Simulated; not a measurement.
# Ba5Zn2Sb4O2, r2SCAN: a self-consistent calculation at fixed positions

Program: an electronic-structure code (development build), plane waves with its own PAW datasets. The cell is a slab in vacuum. It was generated, and needn't be a real material.

## Input

Lengths are in Å, energies in eV and positions fractional. Keys for the starting density, mixing and convergence are left out.

```yaml
crystal:
  lattice:
    - [12.08071, 0.0, 0.0]
    - [0.266483, 4.699133, 0.0]
    - [0.0, 0.0, 23.31681534]
  atoms:
    - { symbol: Ba, position: [0.569062, 0.653352, 0.53180243] }
    - { symbol: Ba, position: [0.927882, 0.776469, 0.49737164] }
    - { symbol: Ba, position: [0.399842, 0.159674, 0.40434927] }
    - { symbol: Ba, position: [0.0937, 0.247215, 0.63545622] }
    - { symbol: Ba, position: [0.252262, 0.745113, 0.51013665] }
    - { symbol: Zn, position: [0.925896, 0.309534, 0.37223153] }
    - { symbol: Zn, position: [0.145517, 0.760342, 0.36454378] }
    - { symbol: Sb, position: [0.117706, 0.205253, 0.43329569] }
    - { symbol: Sb, position: [0.3972, 0.206192, 0.58533587] }
    - { symbol: Sb, position: [0.745143, 0.265077, 0.44241498] }
    - { symbol: Sb, position: [0.783078, 0.250455, 0.5695707] }
    - { symbol: O, position: [0.064269, 0.742075, 0.58208646] }
    - { symbol: O, position: [0.447795, 0.660791, 0.42694725] }
kpoints:
  mp_grid: { grid: [2, 4, 1], shift: [0.5, 0.0, 0.0] }
magnetization:
  spin_polarized: false
scf:
  occupations: { method: fermi_dirac }
  lower_state_search: "off"
hamiltonian:
  pseudopotentials: { kind: paw }
  xc: r2scan
efield:
  axis: 3
  dipole_correction: true
basis:
  ecutwfc: 500
```

## Result

- Free energy: -63613.6107 eV per cell, -4893.3547 eV per atom (its zero depends on the PAW datasets)
- Energy extrapolated to zero smearing: -63613.4771 eV per cell
- Valence electrons: 146
- k-points at the start of the run: 4
- Spin: not polarised

Electrons near each atom are the smooth valence density's integral over a sphere (radii in Å: Ba 1.40, Zn 1.40, Sb 1.40, O 0.95). The spheres may overlap, only waves up to 11 Å⁻¹ are summed, and the values aren't ionic charges.

| Atom | Electrons |
|---|---|
| Ba 1 | 7.38 |
| Ba 2 | 7.42 |
| Ba 3 | 7.42 |
| Ba 4 | 7.32 |
| Ba 5 | 7.41 |
| Zn 6 | 10.96 |
| Zn 7 | 10.96 |
| Sb 8 | 13.24 |
| Sb 9 | 13.13 |
| Sb 10 | 13.07 |
| Sb 11 | 13.10 |
| O 12 | 5.57 |
| O 13 | 5.59 |

Long-wave Fourier components of the smooth valence density, as its integral over the cell times exp(-iG·r), in electrons:

| h k l | d, Å | Re | Im |
|---|---|---|---|
| 0 0 1 | 23.317 | -124 | -10.4 |
| 1 0 0 | 12.061 | 18.8 | -9.83 |
| 0 0 2 | 11.658 | 70.4 | 14.2 |
| 1 0 1 | 10.713 | -15.1 | -3.31 |
| 1 0 -1 | 10.713 | -9.79 | 14.0 |
| 1 0 2 | 8.383 | 2.68 | 17.6 |
| 1 0 -2 | 8.383 | -5.93 | -7.94 |
| 0 0 3 | 7.772 | -11.6 | -9.18 |
| 1 0 3 | 6.533 | 8.01 | -23.9 |
| 1 0 -3 | 6.533 | 17.0 | -2.46 |
| 2 0 0 | 6.031 | -0.94 | 2.45 |
| 2 0 1 | 5.838 | 0.54 | -3.98 |
| 2 0 -1 | 5.838 | 5.28 | -3.08 |
| 0 0 4 | 5.829 | -27.8 | -0.85 |

This state isn't known to be the ground state.
